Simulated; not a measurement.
# Ir2B2Li, r2SCAN: a self-consistent calculation at fixed positions

Program: an electronic-structure code (development build), plane waves with its own PAW datasets. The cell is a known structure type with other elements put in, at an estimated volume. It was generated, and needn't be a real material.

## Input

Lengths are in Å, energies in eV and positions fractional. Keys for the starting density, mixing and convergence are left out.

```yaml
crystal:
  lattice:
    - [0.0, 3.399729, 0.0]
    - [3.399729, 0.0, 0.0]
    - [1.699864, 1.699864, -4.927663]
  atoms:
    - { symbol: Ir, position: [0.75, 0.25, 0.5] }
    - { symbol: Ir, position: [0.25, 0.75, 0.5] }
    - { symbol: B, position: [0.375, 0.375, 0.25] }
    - { symbol: B, position: [0.625, 0.625, 0.75] }
    - { symbol: Li, position: [0.0, 0.0, 0.0] }
kpoints:
  mp_grid: { grid: [6, 6, 4], shift: [0.0, 0.0, 0.5] }
magnetization:
  spin_polarized: false
scf:
  occupations: { method: gaussian, width: 0.0228 }
  lower_state_search: "off"
hamiltonian:
  pseudopotentials: { kind: paw }
  xc: r2scan
basis:
  ecutwfc: 500
```

## Result

- Free energy: -24414.4186 eV per cell, -4882.8837 eV per atom (its zero depends on the PAW datasets)
- Energy extrapolated to zero smearing: -24414.4180 eV per cell
- Valence electrons: 43
- k-points at the start of the run: 42
- Spin: not polarised

Electrons near each atom are the smooth valence density's integral over a sphere (radii in Å: Ir 1.40, B 1.15, Li 1.40). The spheres may overlap, only waves up to 11 Å⁻¹ are summed, and the values aren't ionic charges.

| Atom | Electrons |
|---|---|
| Ir 1 | 17.15 |
| Ir 2 | 17.15 |
| B 3 | 3.23 |
| B 4 | 3.23 |
| Li 5 | 2.73 |

Long-wave Fourier components of the smooth valence density, as its integral over the cell times exp(-iG·r), in electrons:

| h k l | d, Å | Re | Im |
|---|---|---|---|
| 0 0 1 | 4.928 | -25.1 | 0.00 |
| 1 0 0 | 3.214 | -0.23 | 0.00 |
| 0 1 0 | 3.214 | -0.23 | 0.00 |
| 0 1 1 | 3.214 | -0.23 | 0.00 |
| 1 0 1 | 3.214 | -0.23 | 0.00 |
| 0 0 2 | 2.464 | 15.6 | 0.00 |
| 1 1 1 | 2.404 | -12.0 | 0.00 |
| 1 -1 0 | 2.404 | -12.0 | 0.00 |
| 0 1 2 | 2.362 | 2.87 | 0.00 |
| 1 0 2 | 2.362 | 2.87 | 0.00 |
| 1 0 -1 | 2.362 | 2.87 | 0.00 |
| 0 1 -1 | 2.362 | 2.87 | 0.00 |
| 1 1 0 | 2.161 | 14.5 | 0.00 |
| 1 1 2 | 2.161 | 14.5 | 0.00 |

This state isn't known to be the ground state.
